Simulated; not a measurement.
# CsAlMo2O14NdC3H3, r2SCAN: a self-consistent calculation at fixed positions

Program: an electronic-structure code (development build), plane waves with its own PAW datasets. The cell is a stack of two films. It was generated, and needn't be a real material.

## Input

Lengths are in Å, energies in eV and positions fractional. Keys for the starting density, mixing and convergence are left out.

```yaml
crystal:
  lattice:
    - [5.893562, 0.031471, -0.005192]
    - [-2.699699, 5.270959, -0.055413]
    - [-0.010216, -0.128466, 12.070092]
  atoms:
    - { symbol: Cs, position: [0.624952, 0.571832, 0.481853], spin: 0.0 }
    - { symbol: Al, position: [0.616062, 0.563761, 0.181692], spin: 0.0 }
    - { symbol: Mo, position: [0.956876, 0.235674, 0.307859], spin: 2.0 }
    - { symbol: Mo, position: [0.277458, 0.888048, 0.06592], spin: 2.0 }
    - { symbol: O, position: [0.948182, 0.232474, 0.431893], spin: 0.0 }
    - { symbol: O, position: [0.29157, 0.896181, 0.533149], spin: 0.0 }
    - { symbol: O, position: [0.775987, 0.879573, 0.267717], spin: 0.0 }
    - { symbol: O, position: [0.30224, 0.408831, 0.266608], spin: 0.0 }
    - { symbol: O, position: [0.782495, 0.413894, 0.268279], spin: 0.0 }
    - { symbol: O, position: [0.936646, 0.722333, 0.105386], spin: 0.0 }
    - { symbol: O, position: [0.456531, 0.230244, 0.102155], spin: 0.0 }
    - { symbol: O, position: [0.471962, 0.725911, 0.103673], spin: 0.0 }
    - { symbol: Nd, position: [0.947097, 0.624002, 0.685322], spin: 3.0 }
    - { symbol: O, position: [0.05927, 0.971734, 0.834937], spin: 0.0 }
    - { symbol: O, position: [0.84756, 0.520133, 0.928645], spin: 0.0 }
    - { symbol: O, position: [0.302701, 0.71903, 0.836513], spin: 0.0 }
    - { symbol: O, position: [0.568826, 0.643856, 0.728278], spin: 0.0 }
    - { symbol: O, position: [0.972268, 0.257851, 0.729162], spin: 0.0 }
    - { symbol: O, position: [0.519253, 0.199594, 0.948475], spin: 0.0 }
    - { symbol: C, position: [0.491242, 0.712055, 0.826928], spin: 0.0 }
    - { symbol: C, position: [0.044105, 0.183065, 0.822756], spin: 0.0 }
    - { symbol: C, position: [0.445877, 0.117104, 0.62498], spin: 0.0 }
    - { symbol: H, position: [0.614272, 0.772475, 0.909561], spin: 0.0 }
    - { symbol: H, position: [0.090801, 0.290188, 0.90956], spin: 0.0 }
    - { symbol: H, position: [0.462727, 0.131811, 0.736615], spin: 0.0 }
kpoints:
  mp_grid: { grid: [4, 4, 2], shift: [0.5, 0.0, 0.5] }
magnetization:
  spin_polarized: true
scf:
  occupations: { method: fermi_dirac }
hamiltonian:
  pseudopotentials: { kind: paw }
  xc: r2scan
basis:
  ecutwfc: 500
```

## Result

- Free energy: -32259.3419 eV per cell, -1290.3737 eV per atom (its zero depends on the PAW datasets)
- Energy extrapolated to zero smearing: -32259.3025 eV per cell
- Valence electrons: 153
- k-points at the start of the run: 16
- Spin: collinear
- Total spin moment of the cell: about 1.0 μB

Electrons near each atom are the smooth valence density's integral over a sphere (radii in Å: Cs 1.40, Al 1.40, Mo 1.40, O 0.95, Nd 1.40, C 1.06, H 0.66). The spheres may overlap, only waves up to 11 Å⁻¹ are summed, and the values aren't ionic charges. The spin moments are the program's own, from other spheres that don't overlap.

| Atom | Electrons | Spin moment, μB |
|---|---|---|
| Cs 1 | 6.72 | -0.01 |
| Al 2 | 3.39 | 0.00 |
| Mo 3 | 14.66 | 0.00 |
| Mo 4 | 13.03 | 0.37 |
| O 5 | 6.15 | 0.00 |
| O 6 | 5.49 | -0.04 |
| O 7 | 5.70 | -0.01 |
| O 8 | 5.72 | -0.01 |
| O 9 | 5.77 | 0.00 |
| O 10 | 5.70 | -0.09 |
| O 11 | 5.68 | -0.23 |
| O 12 | 5.75 | -0.01 |
| Nd 13 | 11.41 | 3.05 |
| O 14 | 5.87 | -0.01 |
| O 15 | 5.20 | -1.35 |
| O 16 | 6.17 | -0.01 |
| O 17 | 5.83 | -0.01 |
| O 18 | 5.85 | -0.01 |
| O 19 | 5.33 | -0.94 |
| C 20 | 5.60 | 0.00 |
| C 21 | 4.91 | 0.00 |
| C 22 | 3.41 | 0.00 |
| H 23 | 0.77 | 0.00 |
| H 24 | 0.77 | 0.00 |
| H 25 | 0.61 | -0.02 |

Long-wave Fourier components of the smooth valence density, as its integral over the cell times exp(-iG·r), in electrons:

| h k l | d, Å | Re | Im |
|---|---|---|---|
| 0 0 1 | 12.068 | 13.9 | -0.92 |
| 0 0 2 | 6.034 | -18.9 | -1.32 |
| 0 1 0 | 5.284 | -5.97 | 6.13 |
| 1 0 0 | 5.260 | 8.72 | 1.66 |
| 1 -1 0 | 5.032 | -6.23 | -7.05 |
| 0 1 -1 | 4.880 | 22.4 | 13.3 |
| 1 0 -1 | 4.842 | -18.1 | -13.7 |
| 0 1 1 | 4.803 | -7.95 | 10.5 |
| 1 0 1 | 4.802 | -5.24 | -9.94 |
| 1 -1 1 | 4.661 | 4.27 | -18.9 |
| 1 -1 -1 | 4.628 | -15.3 | -10.6 |
| 0 0 3 | 4.023 | 2.37 | -8.13 |
| 0 1 -2 | 4.019 | -7.65 | 8.63 |
| 1 0 -2 | 3.987 | -10.9 | -26.9 |

This state isn't known to be the ground state. An open f shell has many self-consistent states, and a run often ends in a higher one.
